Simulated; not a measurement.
# S4K2Cr2Ge, r2SCAN: a self-consistent calculation at fixed positions

Program: an electronic-structure code (development build), plane waves with its own PAW datasets. The cell is a crystal's, with a point defect. It was generated, and needn't be a real material.

## Input

Lengths are in Å, energies in eV and positions fractional. Keys for the starting density, mixing and convergence are left out.

```yaml
crystal:
  lattice:
    - [5.459802, 3.057601, -0.008717]
    - [-1.938692, 3.263296, 0.063201]
    - [-0.010723, -2.039446, 7.173074]
  atoms:
    - { symbol: S, position: [0.126358, 0.402905, 0.852707] }
    - { symbol: S, position: [0.622147, 0.92988, 0.813951] }
    - { symbol: S, position: [0.345741, 0.104453, 0.174702] }
    - { symbol: S, position: [0.847312, 0.593874, 0.154751] }
    - { symbol: K, position: [0.257658, 0.752284, 0.484008] }
    - { symbol: K, position: [0.738785, 0.236409, 0.495259] }
    - { symbol: Cr, position: [0.993955, 0.014719, 0.004062] }
    - { symbol: Cr, position: [0.505852, 0.504722, 0.995586] }
    - { symbol: Ge, position: [0.783227, 0.332048, 0.905795] }
kpoints:
  mp_grid: { grid: [3, 5, 3], shift: [0.5, 0.5, 0.0] }
magnetization:
  spin_polarized: false
scf:
  occupations: { method: gaussian, width: 0.2543 }
  lower_state_search: "off"
hamiltonian:
  pseudopotentials: { kind: paw }
  xc: r2scan
basis:
  ecutwfc: 500
```

## Result

- Free energy: -17771.0940 eV per cell, -1974.5660 eV per atom (its zero depends on the PAW datasets)
- Energy extrapolated to zero smearing: -17770.9544 eV per cell
- Valence electrons: 84
- k-points at the start of the run: 23
- Spin: not polarised

Electrons near each atom are the smooth valence density's integral over a sphere (radii in Å: S 1.32, K 1.40, Cr 1.40, Ge 1.40). The spheres may overlap, only waves up to 11 Å⁻¹ are summed, and the values aren't ionic charges.

| Atom | Electrons |
|---|---|
| S 1 | 5.60 |
| S 2 | 6.22 |
| S 3 | 5.41 |
| S 4 | 6.02 |
| K 5 | 7.87 |
| K 6 | 7.87 |
| Cr 7 | 14.20 |
| Cr 8 | 13.93 |
| Ge 9 | 15.83 |

Long-wave Fourier components of the smooth valence density, as its integral over the cell times exp(-iG·r), in electrons:

| h k l | d, Å | Re | Im |
|---|---|---|---|
| 0 0 1 | 7.200 | 31.6 | 6.12 |
| 1 0 0 | 6.189 | 1.64 | 13.0 |
| 1 0 -1 | 5.072 | 11.5 | 9.75 |
| 1 0 1 | 4.389 | -3.62 | 10.5 |
| 0 1 0 | 3.699 | -4.53 | -10.9 |
| 0 1 -1 | 3.638 | -11.3 | -5.93 |
| 0 0 2 | 3.600 | 29.5 | 11.2 |
| 1 0 -2 | 3.329 | 9.13 | 3.39 |
| 1 -1 0 | 3.258 | -2.17 | -1.86 |
| 1 1 -1 | 3.160 | 9.07 | -10.9 |
| 1 -1 1 | 3.113 | 13.3 | -7.69 |
| 1 1 0 | 3.098 | 26.2 | -7.73 |
| 2 0 0 | 3.095 | -2.02 | 3.35 |
| 0 1 1 | 3.026 | -0.17 | -10.8 |

This state isn't known to be the ground state.
